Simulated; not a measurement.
# Cr4O6, LDA +U: a self-consistent calculation at fixed positions

Program: an electronic-structure code (development build), plane waves with its own PAW datasets. The cell is strained, with displaced atoms. It was generated, and needn't be a real material.

## Input

Lengths are in Å, energies in eV and positions fractional. Keys for the starting density, mixing and convergence are left out.

```yaml
crystal:
  lattice:
    - [5.40364746, 0.00751266, -0.06875919]
    - [3.10555489, 4.40337703, -0.04674228]
    - [3.0491948, 1.60099156, 4.01566879]
  atoms:
    - { symbol: Cr, position: [0.09377828, 0.11185362, 0.10095791] }
    - { symbol: Cr, position: [0.40338749, 0.38728637, 0.417853] }
    - { symbol: Cr, position: [0.87841586, 0.91478438, 0.89382283] }
    - { symbol: Cr, position: [0.6214541, 0.57877767, 0.61344402] }
    - { symbol: O, position: [0.70472229, 0.79387258, 0.23873301] }
    - { symbol: O, position: [0.25180118, 0.71921725, 0.79371228] }
    - { symbol: O, position: [0.79971992, 0.25875066, 0.70922257] }
    - { symbol: O, position: [0.31103738, 0.19774006, 0.7603322] }
    - { symbol: O, position: [0.75206036, 0.30428989, 0.21745152] }
    - { symbol: O, position: [0.18762296, 0.74229942, 0.32404323] }
kpoints:
  mp_grid: { grid: [4, 5, 5], shift: [0.0, 0.5, 0.5] }
magnetization:
  spin_polarized: true
scf:
  occupations: { method: fermi_dirac, width: 0.1352 }
hamiltonian:
  pseudopotentials: { kind: paw }
  xc: lda
  hubbard:
    projectors: all-electron-ortho-atomic
    sites:
      - { species: Cr, l: d, u_eff: 5.07 }
      - { species: O, l: p, u_eff: 0.0 }
    v: [{ species: [Cr, O], l: [d, p], v: 0.84, r_cut: 1.606 }]
basis:
  ecutwfc: 420
```

## Result

- Free energy: -16582.5052 eV per cell, -1658.2505 eV per atom (its zero depends on the PAW datasets)
- Energy extrapolated to zero smearing: -16582.4845 eV per cell
- Valence electrons: 92
- k-points at the start of the run: 51
- Spin: collinear
- Total spin moment of the cell: about 0.0 μB

Electrons near each atom are the smooth valence density's integral over a sphere (radii in Å: Cr 1.40, O 0.95). The spheres may overlap, only waves up to 11 Å⁻¹ are summed, and the values aren't ionic charges. The spin moments are the program's own, from other spheres that don't overlap.

| Atom | Electrons | Spin moment, μB |
|---|---|---|
| Cr 1 | 18.49 | 1.24 |
| Cr 2 | 18.83 | -1.18 |
| Cr 3 | 18.72 | -1.18 |
| Cr 4 | 18.65 | 1.07 |
| O 5 | 6.46 | -0.01 |
| O 6 | 6.20 | 0.00 |
| O 7 | 7.06 | 0.00 |
| O 8 | 6.70 | 0.00 |
| O 9 | 6.58 | 0.00 |
| O 10 | 6.28 | -0.01 |

Long-wave Fourier components of the smooth valence density, as its integral over the cell times exp(-iG·r), in electrons:

| h k l | d, Å | Re | Im |
|---|---|---|---|
| 1 1 1 | 4.531 | -1.88 | -0.64 |
| 1 0 0 | 4.128 | 0.29 | 3.06 |
| 0 1 0 | 4.096 | -0.35 | -3.01 |
| 0 0 1 | 4.057 | -0.87 | 2.29 |
| 1 1 0 | 3.675 | 20.4 | -0.05 |
| 0 1 1 | 3.617 | 22.6 | -0.04 |
| 1 0 1 | 3.597 | 19.4 | -0.70 |
| 2 1 1 | 2.689 | -36.5 | 0.21 |
| 1 2 1 | 2.679 | -36.1 | 1.33 |
| 1 1 2 | 2.627 | -35.7 | 4.23 |
| 1 0 -1 | 2.487 | 23.8 | 2.59 |
| 1 -1 0 | 2.480 | 23.8 | -1.48 |
| 0 1 -1 | 2.467 | 25.0 | 0.54 |
| 2 2 1 | 2.327 | 2.08 | -0.69 |

This state isn't known to be the ground state.
